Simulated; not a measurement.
# Rh3Ta, r2SCAN: a self-consistent calculation at fixed positions

Program: an electronic-structure code (development build), plane waves with its own PAW datasets. The cell is strained, with displaced atoms. It was generated, and needn't be a real material.

## Input

Lengths are in Å, energies in eV and positions fractional. Keys for the starting density, mixing and convergence are left out.

```yaml
crystal:
  lattice:
    - [3.841909, -0.005522, 0.015589]
    - [-0.005522, 3.900677, 0.014094]
    - [0.015589, 0.014094, 3.92917]
  atoms:
    - { symbol: Rh, position: [0.970659, 0.501965, 0.523684] }
    - { symbol: Rh, position: [0.507946, 0.057003, 0.563277] }
    - { symbol: Rh, position: [0.515792, 0.511369, 0.954269] }
    - { symbol: Ta, position: [0.963401, 0.078248, 0.978409] }
kpoints:
  mp_grid: { grid: [5, 5, 5], shift: [0.0, 0.0, 0.0] }
magnetization:
  spin_polarized: false
scf:
  occupations: { method: fermi_dirac }
  lower_state_search: "off"
hamiltonian:
  pseudopotentials: { kind: paw }
  xc: r2scan
basis:
  ecutwfc: 500
```

## Result

- Free energy: -29190.7546 eV per cell, -7297.6887 eV per atom (its zero depends on the PAW datasets)
- Energy extrapolated to zero smearing: -29190.7071 eV per cell
- Valence electrons: 64
- k-points at the start of the run: 63
- Spin: not polarised

Electrons near each atom are the smooth valence density's integral over a sphere (radii in Å: Rh 1.40, Ta 1.40). The spheres may overlap, only waves up to 11 Å⁻¹ are summed, and the values aren't ionic charges.

| Atom | Electrons |
|---|---|
| Rh 1 | 16.70 |
| Rh 2 | 16.78 |
| Rh 3 | 16.79 |
| Ta 4 | 11.56 |

Long-wave Fourier components of the smooth valence density, as its integral over the cell times exp(-iG·r), in electrons:

| h k l | d, Å | Re | Im |
|---|---|---|---|
| 0 0 1 | 3.929 | -3.84 | 11.7 |
| 0 1 0 | 3.901 | -6.18 | -7.46 |
| 1 0 0 | 3.842 | -4.73 | 6.16 |
| 0 1 1 | 2.778 | -1.60 | 1.06 |
| 0 1 -1 | 2.758 | -4.66 | 0.88 |
| 1 0 1 | 2.758 | -5.27 | -4.33 |
| 1 -1 0 | 2.741 | -4.89 | -1.28 |
| 1 0 -1 | 2.736 | -3.40 | 4.39 |
| 1 1 0 | 2.733 | -3.44 | -0.98 |
| 1 1 1 | 2.255 | 25.4 | -5.14 |
| 1 -1 1 | 2.249 | 26.0 | 4.89 |
| 1 -1 -1 | 2.247 | 24.4 | 7.66 |
| 1 1 -1 | 2.232 | 26.0 | -2.69 |
| 0 0 2 | 1.964 | 19.2 | -2.12 |

This state isn't known to be the ground state.
